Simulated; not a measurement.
# Co2As2, r2SCAN: a self-consistent calculation at fixed positions

Program: an electronic-structure code (development build), plane waves with its own PAW datasets. The cell is a known structure type with other elements put in, at an estimated volume. It was generated, and needn't be a real material.

## Input

Lengths are in Å, energies in eV and positions fractional. Keys for the starting density, mixing and convergence are left out.

```yaml
crystal:
  lattice:
    - [5.0676998, 2.5338499, 2.5338499]
    - [2.5338499, 5.0676998, 2.5338499]
    - [2.5338499, 2.5338499, 5.0676998]
  atoms:
    - { symbol: Co, position: [0.0, 0.0, 0.0], spin: 4.0 }
    - { symbol: Co, position: [0.5, 0.5, 0.5], spin: 4.0 }
    - { symbol: As, position: [0.25, 0.25, 0.25] }
    - { symbol: As, position: [0.75, 0.75, 0.75] }
kpoints:
  mp_grid: { grid: [6, 6, 6], shift: [0.0, 0.0, 0.0] }
magnetization:
  spin_polarized: true
scf:
  occupations: { method: fermi_dirac }
hamiltonian:
  pseudopotentials: { kind: paw }
  xc: r2scan
basis:
  ecutwfc: 500
```

## Result

- Free energy: -19991.1170 eV per cell, -4997.7792 eV per atom (its zero depends on the PAW datasets)
- Energy extrapolated to zero smearing: -19991.0779 eV per cell
- Valence electrons: 64
- k-points at the start of the run: 32
- Spin: collinear
- Total spin moment of the cell: about 3.7 μB

Electrons near each atom are the smooth valence density's integral over a sphere (radii in Å: Co 1.39, As 1.40). The spheres may overlap, only waves up to 11 Å⁻¹ are summed, and the values aren't ionic charges. The spin moments are the program's own, from other spheres that don't overlap.

| Atom | Electrons | Spin moment, μB |
|---|---|---|
| Co 1 | 16.45 | 1.88 |
| Co 2 | 16.45 | 1.88 |
| As 3 | 14.19 | -0.04 |
| As 4 | 14.19 | -0.04 |

Long-wave Fourier components of the smooth valence density, as the integral over the cell of the density times exp(-iG·r), in electrons:

| h k l | d, Å | Re | Im |
|---|---|---|---|
| 1 1 0 | 2.926 | 4.97 | 0.00 |
| 0 1 1 | 2.926 | 4.97 | 0.00 |
| 1 0 1 | 2.926 | 4.97 | 0.00 |
| 2 2 2 | 2.926 | 5.04 | 0.00 |
| 2 1 1 | 2.534 | 40.5 | 0.00 |
| 1 1 2 | 2.534 | 40.5 | 0.00 |
| 1 2 1 | 2.534 | 40.5 | 0.00 |
| 3 2 3 | 1.792 | 30.1 | 0.00 |
| 1 0 -1 | 1.792 | 29.9 | 0.00 |
| 3 3 2 | 1.792 | 30.1 | 0.00 |
| 0 1 -1 | 1.792 | 29.9 | 0.00 |
| 1 -1 0 | 1.792 | 29.9 | 0.00 |
| 2 3 3 | 1.792 | 30.1 | 0.00 |
| 3 2 1 | 1.528 | 4.23 | 0.00 |

This state isn't known to be the ground state.
